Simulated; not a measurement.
# CdCuCs2S4, PBEsol +U with spin-orbit coupling: a self-consistent calculation at fixed positions

Program: an electronic-structure code (development build), plane waves with its own PAW datasets. The cell is a known structure type with other elements put in, at an estimated volume. It was generated, and needn't be a real material.

## Input

Lengths are in Å, energies in eV and positions fractional. Keys for the starting density, mixing and convergence are left out.

```yaml
crystal:
  lattice:
    - [4.73668, 4.807613, 0.0]
    - [4.73668, -4.807613, 0.0]
    - [4.743927, 0.0, -4.772167]
  atoms:
    - { symbol: Cd, position: [0.0054, 0.9946, 0.5] }
    - { symbol: Cu, position: [0.25505, 0.74495, 0.0], spin: 1, spin_axis: [0.70501, 0.0, -0.7092] }
    - { symbol: Cs, position: [0.7966, 0.2034, 0.0] }
    - { symbol: Cs, position: [0.5373, 0.4627, 0.5] }
    - { symbol: S, position: [0.6156, 0.8502, 0.9741] }
    - { symbol: S, position: [0.1498, 0.3844, 0.0259] }
    - { symbol: S, position: [0.3335, 0.0803, 0.5618] }
    - { symbol: S, position: [0.9197, 0.6665, 0.4382] }
kpoints:
  mp_grid: { grid: [3, 3, 4], shift: [0.5, 0.5, 0.5] }
magnetization:
  noncollinear: true
  spin_orbit: true
scf:
  occupations: { method: fermi_dirac }
hamiltonian:
  pseudopotentials: { kind: paw_fr }
  xc: pbesol
  hubbard:
    projectors: all-electron-ortho-atomic
    sites: [{ species: Cu, l: d, u_eff: 5.32 }]
basis:
  ecutwfc: 420
```

## Result

- Free energy: -29495.1532 eV per cell, -3686.8942 eV per atom (its zero depends on the PAW datasets)
- Energy extrapolated to zero smearing: -29495.0415 eV per cell
- Valence electrons: 81
- k-points at the start of the run: 24
- Spin: spinor wavefunctions, with every site's spin moment under 0.01 μB

Electrons near each atom are the smooth valence density's integral over a sphere (radii in Å: Cd 1.40, Cu 1.40, Cs 1.40, S 1.32). The spheres may overlap, only waves up to 11 Å⁻¹ are summed, and the values aren't ionic charges.

| Atom | Electrons |
|---|---|
| Cd 1 | 18.73 |
| Cu 2 | 18.43 |
| Cs 3 | 6.75 |
| Cs 4 | 6.80 |
| S 5 | 5.22 |
| S 6 | 5.22 |
| S 7 | 5.24 |
| S 8 | 5.24 |

Eigenvalues of the Hubbard occupation matrices (spin and orbital together):

- Cu 2 3d: 0.95 0.95 0.96 0.96 0.99 0.99 0.99 0.99 0.99 0.99

Long-wave Fourier components of the smooth valence density, as its integral over the cell times exp(-iG·r), in electrons:

| h k l | d, Å | Re | Im |
|---|---|---|---|
| 0 1 1 | 5.513 | -11.2 | 14.8 |
| 1 0 1 | 5.513 | -11.2 | -14.8 |
| 0 1 0 | 5.507 | 13.6 | 13.0 |
| 1 0 0 | 5.507 | 13.6 | -13.0 |
| 1 -1 0 | 4.808 | 0.87 | 0.47 |
| 0 0 1 | 4.772 | 0.78 | 0.00 |
| 1 1 1 | 4.737 | 0.73 | 0.00 |
| 1 -1 1 | 3.387 | -35.3 | 17.7 |
| 1 -1 -1 | 3.387 | -35.3 | 17.7 |
| 0 2 1 | 3.374 | -36.7 | 6.41 |
| 2 0 1 | 3.374 | -36.7 | -6.41 |
| 1 1 2 | 3.364 | 25.5 | 0.00 |
| 1 1 0 | 3.359 | 25.4 | 0.00 |
| 1 -2 -1 | 2.894 | -11.3 | 10.6 |

This state isn't known to be the ground state.
